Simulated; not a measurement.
# Pr2Tl4, a composed functional: a self-consistent calculation at fixed positions

Program: an electronic-structure code (development build), plane waves with its own PAW datasets. The cell is a known structure type with other elements put in, at an estimated volume. It was generated, and needn't be a real material.

## Input

Lengths are in Å, energies in eV and positions fractional. Keys for the starting density, mixing and convergence are left out.

```yaml
crystal:
  lattice:
    - [0.0, 4.41773, 4.41773]
    - [4.41773, 0.0, 4.41773]
    - [4.41773, 4.41773, 0.0]
  atoms:
    - { symbol: Pr, position: [0.0, 0.0, 0.0] }
    - { symbol: Pr, position: [0.25, 0.25, 0.25] }
    - { symbol: Tl, position: [0.625, 0.625, 0.625] }
    - { symbol: Tl, position: [0.125, 0.625, 0.625] }
    - { symbol: Tl, position: [0.625, 0.625, 0.125] }
    - { symbol: Tl, position: [0.625, 0.125, 0.625] }
kpoints:
  mp_grid: { grid: [2, 2, 2], shift: [0, 0, 0] }
magnetization:
  spin_polarized: false
scf:
  occupations: { method: gaussian, width: 0.0365 }
hamiltonian:
  pseudopotentials: { kind: paw }
  xc: { exchange: pbe, correlation: pbe, exx: { coeff: 0.083 } }
basis:
  ecutwfc: 420
```

## Result

The hybrid ran on the mesh above. Its free energy and density were then corrected to a 4×4×4 mesh, by adding the change that a PBE run showed between the two meshes.

- Free energy: -59645.3400 eV per cell, -9940.8900 eV per atom (its zero depends on the PAW datasets)
- Valence electrons: 78
- Spin: not polarised

Electrons near each atom are the smooth valence density's integral over a sphere (radii in Å: Pr 1.40, Tl 1.40). The spheres may overlap, only waves up to 11 Å⁻¹ are summed, and the values aren't ionic charges.

| Atom | Electrons |
|---|---|
| Pr 1 | 10.34 |
| Pr 2 | 10.34 |
| Tl 3 | 11.36 |
| Tl 4 | 11.36 |
| Tl 5 | 11.35 |
| Tl 6 | 11.35 |

Long-wave Fourier components of the smooth valence density, as its integral over the cell times exp(-iG·r), in electrons:

| h k l | d, Å | Re | Im |
|---|---|---|---|
| 0 0 1 | 5.101 | -5.17 | 5.18 |
| 0 1 0 | 5.101 | -5.18 | 5.17 |
| 1 0 0 | 5.101 | -5.19 | 5.19 |
| 1 1 1 | 5.101 | -5.19 | -5.19 |
| 0 1 -1 | 3.124 | 11.6 | -0.03 |
| 1 0 -1 | 3.124 | 11.6 | -0.01 |
| 1 1 2 | 3.124 | 11.6 | 0.01 |
| 1 2 1 | 3.124 | 11.6 | -0.01 |
| 1 -1 0 | 3.124 | 11.6 | 0.01 |
| 2 1 1 | 3.124 | 11.6 | 0.00 |
| 0 1 2 | 2.664 | 13.2 | 13.2 |
| 0 2 1 | 2.664 | 13.2 | 13.2 |
| 1 0 2 | 2.664 | 13.2 | 13.2 |
| 1 1 -1 | 2.664 | 13.2 | -13.2 |

This state isn't known to be the ground state.
